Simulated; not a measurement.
# Au3PdGe4Na4, PBE: a self-consistent calculation at fixed positions

Program: an electronic-structure code (development build), plane waves with its own PAW datasets. The cell is a crystal's, with a point defect. It was generated, and needn't be a real material.

## Input

Lengths are in Å, energies in eV and positions fractional. Keys for the starting density, mixing and convergence are left out.

```yaml
crystal:
  lattice:
    - [6.998156, 0.035124, -0.029749]
    - [0.037999, 7.566589, -0.009454]
    - [-0.018026, -0.005295, 4.242516]
  atoms:
    - { symbol: Au, position: [0.213655, 0.353191, 0.259788] }
    - { symbol: Pd, position: [0.797976, 0.663121, 0.730329] }
    - { symbol: Au, position: [0.689537, 0.115488, 0.323755] }
    - { symbol: Au, position: [0.304966, 0.862881, 0.764946] }
    - { symbol: Ge, position: [0.380308, 0.072082, 0.219794] }
    - { symbol: Ge, position: [0.652931, 0.957429, 0.743801] }
    - { symbol: Ge, position: [0.829741, 0.453531, 0.19947] }
    - { symbol: Ge, position: [0.13743, 0.547495, 0.743206] }
    - { symbol: Na, position: [0.513507, 0.649427, 0.237071] }
    - { symbol: Na, position: [0.504799, 0.344973, 0.780416] }
    - { symbol: Na, position: [0.997883, 0.830281, 0.244329] }
    - { symbol: Na, position: [0.009791, 0.169008, 0.812659] }
kpoints:
  mp_grid: { grid: [3, 3, 4], shift: [0.5, 0.5, 0.0] }
magnetization:
  spin_polarized: false
scf:
  occupations: { method: fermi_dirac }
  lower_state_search: "off"
hamiltonian:
  pseudopotentials: { kind: paw }
  xc: pbe
basis:
  ecutwfc: 420
```

## Result

- Free energy: -69547.3504 eV per cell, -5795.6125 eV per atom (its zero depends on the PAW datasets)
- Energy extrapolated to zero smearing: -69547.2756 eV per cell
- Valence electrons: 167
- k-points at the start of the run: 19
- Spin: not polarised

Electrons near each atom are the smooth valence density's integral over a sphere (radii in Å: Au 1.40, Pd 1.40, Ge 1.40, Na 1.40). The spheres may overlap, only waves up to 11 Å⁻¹ are summed, and the values aren't ionic charges.

| Atom | Electrons |
|---|---|
| Au 1 | 18.02 |
| Pd 2 | 17.45 |
| Au 3 | 18.29 |
| Au 4 | 17.95 |
| Ge 5 | 13.37 |
| Ge 6 | 13.47 |
| Ge 7 | 12.86 |
| Ge 8 | 12.94 |
| Na 9 | 8.42 |
| Na 10 | 8.43 |
| Na 11 | 8.40 |
| Na 12 | 8.44 |

Long-wave Fourier components of the smooth valence density, as its integral over the cell times exp(-iG·r), in electrons:

| h k l | d, Å | Re | Im |
|---|---|---|---|
| 0 1 0 | 7.566 | 3.02 | -0.28 |
| 1 0 0 | 6.998 | -5.62 | 2.56 |
| 1 1 0 | 5.163 | -28.6 | 6.80 |
| 1 -1 0 | 5.112 | -18.3 | -0.68 |
| 0 0 1 | 4.242 | 2.04 | 1.14 |
| 0 2 0 | 3.783 | 10.9 | -2.03 |
| 0 1 -1 | 3.704 | 27.2 | -2.12 |
| 0 1 1 | 3.697 | -33.9 | 0.85 |
| 1 0 -1 | 3.642 | 2.15 | -10.0 |
| 1 0 1 | 3.614 | 2.37 | -2.17 |
| 2 0 0 | 3.499 | -24.6 | -2.31 |
| 1 2 0 | 3.342 | 22.0 | 6.82 |
| 1 -2 0 | 3.314 | -32.2 | 3.06 |
| 1 1 -1 | 3.291 | -0.80 | -13.7 |

This state isn't known to be the ground state.
